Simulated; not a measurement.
# I6Cs2PtMn, BLYP: a self-consistent calculation at fixed positions

Program: an electronic-structure code (development build), plane waves with its own PAW datasets. The cell is a crystal's, with a point defect. It was generated, and needn't be a real material.

## Input

Lengths are in Å, energies in eV and positions fractional. Keys for the starting density, mixing and convergence are left out.

```yaml
crystal:
  lattice:
    - [0.24581, 5.568472, 5.849901]
    - [5.997784, 0.087171, 6.00854]
    - [5.91761, 5.646937, 0.167345]
  atoms:
    - { symbol: I, position: [0.814829, 0.232018, 0.189901] }
    - { symbol: I, position: [0.234745, 0.736908, 0.256063] }
    - { symbol: I, position: [0.217369, 0.783516, 0.77228] }
    - { symbol: I, position: [0.73226, 0.234197, 0.767866] }
    - { symbol: I, position: [0.202353, 0.287546, 0.756627] }
    - { symbol: I, position: [0.738826, 0.774825, 0.243719] }
    - { symbol: Cs, position: [0.240193, 0.284242, 0.248365] }
    - { symbol: Cs, position: [0.771613, 0.73714, 0.742217] }
    - { symbol: Pt, position: [0.99562, 0.036221, 0.987804] }
    - { symbol: Mn, position: [0.599614, 0.465236, 0.43698] }
kpoints:
  mp_grid: { grid: [3, 3, 3], shift: [0.5, 0.0, 0.0] }
magnetization:
  spin_polarized: false
scf:
  occupations: { method: cold, width: 0.0175 }
  lower_state_search: "off"
hamiltonian:
  pseudopotentials: { kind: paw }
  xc: blyp
basis:
  ecutwfc: 420
```

## Result

- Free energy: -73020.9021 eV per cell, -7302.0902 eV per atom (its zero depends on the PAW datasets)
- Energy extrapolated to zero smearing: -73020.9018 eV per cell
- Valence electrons: 153
- k-points at the start of the run: 14
- Spin: not polarised

Electrons near each atom are the smooth valence density's integral over a sphere (radii in Å: I 1.40, Cs 1.40, Pt 1.40, Mn 1.40). The spheres may overlap, only waves up to 11 Å⁻¹ are summed, and the values aren't ionic charges.

| Atom | Electrons |
|---|---|
| I 1 | 15.34 |
| I 2 | 15.10 |
| I 3 | 15.12 |
| I 4 | 15.14 |
| I 5 | 15.13 |
| I 6 | 15.11 |
| Cs 7 | 6.68 |
| Cs 8 | 6.68 |
| Pt 9 | 17.17 |
| Mn 10 | 13.97 |

Long-wave Fourier components of the smooth valence density, as its integral over the cell times exp(-iG·r), in electrons:

| h k l | d, Å | Re | Im |
|---|---|---|---|
| 1 1 1 | 6.819 | 8.34 | -1.91 |
| 0 1 0 | 6.680 | 4.17 | -6.28 |
| 0 0 1 | 6.572 | 13.0 | -3.16 |
| 1 0 0 | 6.449 | 18.3 | 7.89 |
| 1 1 0 | 5.839 | 42.7 | -5.40 |
| 0 1 1 | 5.826 | 44.6 | -1.24 |
| 1 0 1 | 5.562 | 43.7 | 3.60 |
| 1 2 1 | 4.244 | 9.66 | 9.03 |
| 1 1 2 | 4.083 | 10.7 | -0.04 |
| 2 1 1 | 4.028 | 7.77 | -22.5 |
| 0 1 -1 | 4.027 | 9.09 | -10.5 |
| 1 0 -1 | 4.014 | 8.45 | -7.06 |
| 1 -1 0 | 3.966 | 5.46 | 4.60 |
| 1 2 2 | 3.583 | -11.0 | -9.72 |

This state isn't known to be the ground state.
